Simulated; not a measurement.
# Sr11O12, PBE +U: a self-consistent calculation at fixed positions

Program: an electronic-structure code (development build), plane waves with its own PAW datasets. The cell is a crystal's, with a point defect. It was generated, and needn't be a real material.

## Input

Lengths are in Å, energies in eV and positions fractional. Keys for the starting density, mixing and convergence are left out.

```yaml
crystal:
  lattice:
    - [0.0, 5.17468723, 5.17468723]
    - [5.17468723, 0.0, 5.17468723]
    - [7.76203084, 7.76203084, 0.0]
  atoms:
    - { symbol: Sr, position: [0.0, 0.0, 0.333333333] }
    - { symbol: Sr, position: [0.992001633, 0.007998367, 0.661334422] }
    - { symbol: Sr, position: [0.992001633, 0.492001633, 0.005332245] }
    - { symbol: Sr, position: [0.0, 0.5, 0.333333333] }
    - { symbol: Sr, position: [0.0, 0.5, 0.666666667] }
    - { symbol: Sr, position: [0.5, 0.0, 0.0] }
    - { symbol: Sr, position: [0.5, 0.0, 0.333333333] }
    - { symbol: Sr, position: [0.507998367, 0.007998367, 0.661334422] }
    - { symbol: Sr, position: [0.507998367, 0.492001633, 0.005332245] }
    - { symbol: Sr, position: [0.5, 0.5, 0.333333333] }
    - { symbol: Sr, position: [0.507998367, 0.492001633, 0.661334422] }
    - { symbol: O, position: [0.25, 0.25, 0.166666667] }
    - { symbol: O, position: [0.25, 0.25, 0.5] }
    - { symbol: O, position: [0.25, 0.25, 0.833333333] }
    - { symbol: O, position: [0.25, 0.75, 0.166666667] }
    - { symbol: O, position: [0.25, 0.75, 0.5] }
    - { symbol: O, position: [0.25, 0.75, 0.833333333], spin: 1.0 }
    - { symbol: O, position: [0.75, 0.25, 0.166666667] }
    - { symbol: O, position: [0.75, 0.25, 0.5] }
    - { symbol: O, position: [0.75, 0.25, 0.833333333] }
    - { symbol: O, position: [0.75, 0.75, 0.166666667] }
    - { symbol: O, position: [0.75, 0.75, 0.5] }
    - { symbol: O, position: [0.75, 0.75, 0.833333333] }
kpoints:
  mp_grid: { grid: [3, 3, 2], shift: [0.0, 0.0, 0.0] }
magnetization:
  spin_polarized: true
scf:
  occupations: { method: gaussian, width: 0.0513 }
hamiltonian:
  pseudopotentials: { kind: paw }
  xc: pbe
  hubbard:
    projectors: all-electron-ortho-atomic
    sites: [{ species: O, l: p, u_eff: 6.21 }]
basis:
  ecutwfc: 420
total_charge: -1
```

## Result

- Free energy: -45799.1617 eV per cell, -1991.2679 eV per atom (its zero depends on the PAW datasets)
- Energy extrapolated to zero smearing: -45799.1617 eV per cell
- Valence electrons: 183
- k-points at the start of the run: 10
- Spin: collinear
- Total spin moment of the cell: about 1.0 μB

Electrons near each atom are the smooth valence density's integral over a sphere (radii in Å: Sr 1.40, O 0.95). The spheres may overlap, only waves up to 11 Å⁻¹ are summed, and the values aren't ionic charges. The spin moments are the program's own, from other spheres that don't overlap.

| Atom | Electrons | Spin moment, μB |
|---|---|---|
| Sr 1 | 8.11 | 0.00 |
| Sr 2 | 8.11 | 0.00 |
| Sr 3 | 8.10 | 0.00 |
| Sr 4 | 8.11 | 0.00 |
| Sr 5 | 8.11 | 0.00 |
| Sr 6 | 8.10 | 0.00 |
| Sr 7 | 8.11 | 0.00 |
| Sr 8 | 8.11 | 0.00 |
| Sr 9 | 8.10 | 0.00 |
| Sr 10 | 8.13 | 0.00 |
| Sr 11 | 8.12 | 0.01 |
| O 12 | 5.72 | 0.00 |
| O 13 | 5.72 | 0.00 |
| O 14 | 5.68 | 0.01 |
| O 15 | 5.68 | 0.00 |
| O 16 | 5.72 | 0.00 |
| O 17 | 5.44 | 0.91 |
| O 18 | 5.69 | 0.00 |
| O 19 | 5.74 | 0.00 |
| O 20 | 5.68 | 0.01 |
| O 21 | 5.68 | 0.00 |
| O 22 | 5.72 | 0.00 |
| O 23 | 5.72 | 0.00 |

Long-wave Fourier components of the smooth valence density, as its integral over the cell times exp(-iG·r), in electrons:

| h k l | d, Å | Re | Im |
|---|---|---|---|
| 0 0 1 | 8.963 | -9.43 | -1.33 |
| 1 1 1 | 6.338 | -8.87 | -1.63 |
| 0 1 0 | 5.975 | -7.67 | -2.26 |
| 1 0 0 | 5.975 | -7.66 | 2.27 |
| 0 1 1 | 5.975 | -6.46 | 0.04 |
| 1 0 1 | 5.975 | -8.65 | 0.53 |
| 1 1 0 | 5.175 | -7.43 | 0.01 |
| 1 1 2 | 5.175 | -5.99 | -1.60 |
| 0 0 2 | 4.481 | -5.40 | -1.84 |
| 0 1 -1 | 4.348 | -7.81 | -0.65 |
| 1 0 -1 | 4.348 | -5.21 | 0.19 |
| 0 1 2 | 4.348 | -6.50 | 0.62 |
| 1 0 2 | 4.348 | -6.17 | 0.13 |
| 1 -1 0 | 3.659 | -5.48 | -0.56 |

This state isn't known to be the ground state.
